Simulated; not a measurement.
# O3CoNd, PBE: a self-consistent calculation at fixed positions

Program: an electronic-structure code (development build), plane waves with its own PAW datasets. The cell is a slab in vacuum. It was generated, and needn't be a real material.

## Input

Lengths are in Å, energies in eV and positions fractional. Keys for the starting density, mixing and convergence are left out.

```yaml
crystal:
  lattice:
    - [3.788109, 0.0, 0.0]
    - [-0.013542, 3.871517, 0.0]
    - [0.0, 0.0, 11.977426]
  atoms:
    - { symbol: O, position: [0.519504, 0.031766, 0.221343] }
    - { symbol: O, position: [0.477801, 0.508945, 0.080339] }
    - { symbol: O, position: [0.034263, 0.493461, 0.245049] }
    - { symbol: Co, position: [0.523078, 0.531978, 0.229478] }
    - { symbol: Nd, position: [0.959594, 0.012163, 0.095062] }
kpoints:
  mp_grid: { grid: [5, 5, 1], shift: [0.0, 0.0, 0.0] }
magnetization:
  spin_polarized: false
scf:
  occupations: { method: fermi_dirac }
  lower_state_search: "off"
hamiltonian:
  pseudopotentials: { kind: paw }
  xc: pbe
basis:
  ecutwfc: 420
```

## Result

- Free energy: -14158.6213 eV per cell, -2831.7243 eV per atom (its zero depends on the PAW datasets)
- Energy extrapolated to zero smearing: -14158.2867 eV per cell
- Valence electrons: 49
- k-points at the start of the run: 13
- Spin: not polarised

Electrons near each atom are the smooth valence density's integral over a sphere (radii in Å: O 0.95, Co 1.39, Nd 1.40). The spheres may overlap, only waves up to 11 Å⁻¹ are summed, and the values aren't ionic charges.

| Atom | Electrons |
|---|---|
| O 1 | 5.65 |
| O 2 | 5.61 |
| O 3 | 5.59 |
| Co 4 | 17.64 |
| Nd 5 | 11.49 |

Long-wave Fourier components of the smooth valence density, as its integral over the cell times exp(-iG·r), in electrons:

| h k l | d, Å | Re | Im |
|---|---|---|---|
| 0 0 1 | 11.977 | 19.3 | -38.6 |
| 0 0 2 | 5.989 | -18.8 | -21.5 |
| 0 0 3 | 3.993 | -10.0 | 8.63 |
| 0 1 0 | 3.872 | -10.3 | 1.18 |
| 1 0 0 | 3.788 | -10.6 | 2.90 |
| 0 1 1 | 3.684 | 2.51 | 11.0 |
| 0 1 -1 | 3.684 | -0.06 | -11.2 |
| 1 0 1 | 3.612 | 1.76 | 12.5 |
| 1 0 -1 | 3.612 | -2.79 | -9.75 |
| 0 1 2 | 3.251 | 12.7 | -2.27 |
| 0 1 -2 | 3.251 | 12.6 | -0.69 |
| 1 0 2 | 3.201 | 13.8 | 1.15 |
| 1 0 -2 | 3.201 | 10.2 | -3.24 |
| 0 0 4 | 2.994 | 11.8 | 1.00 |

This state isn't known to be the ground state.
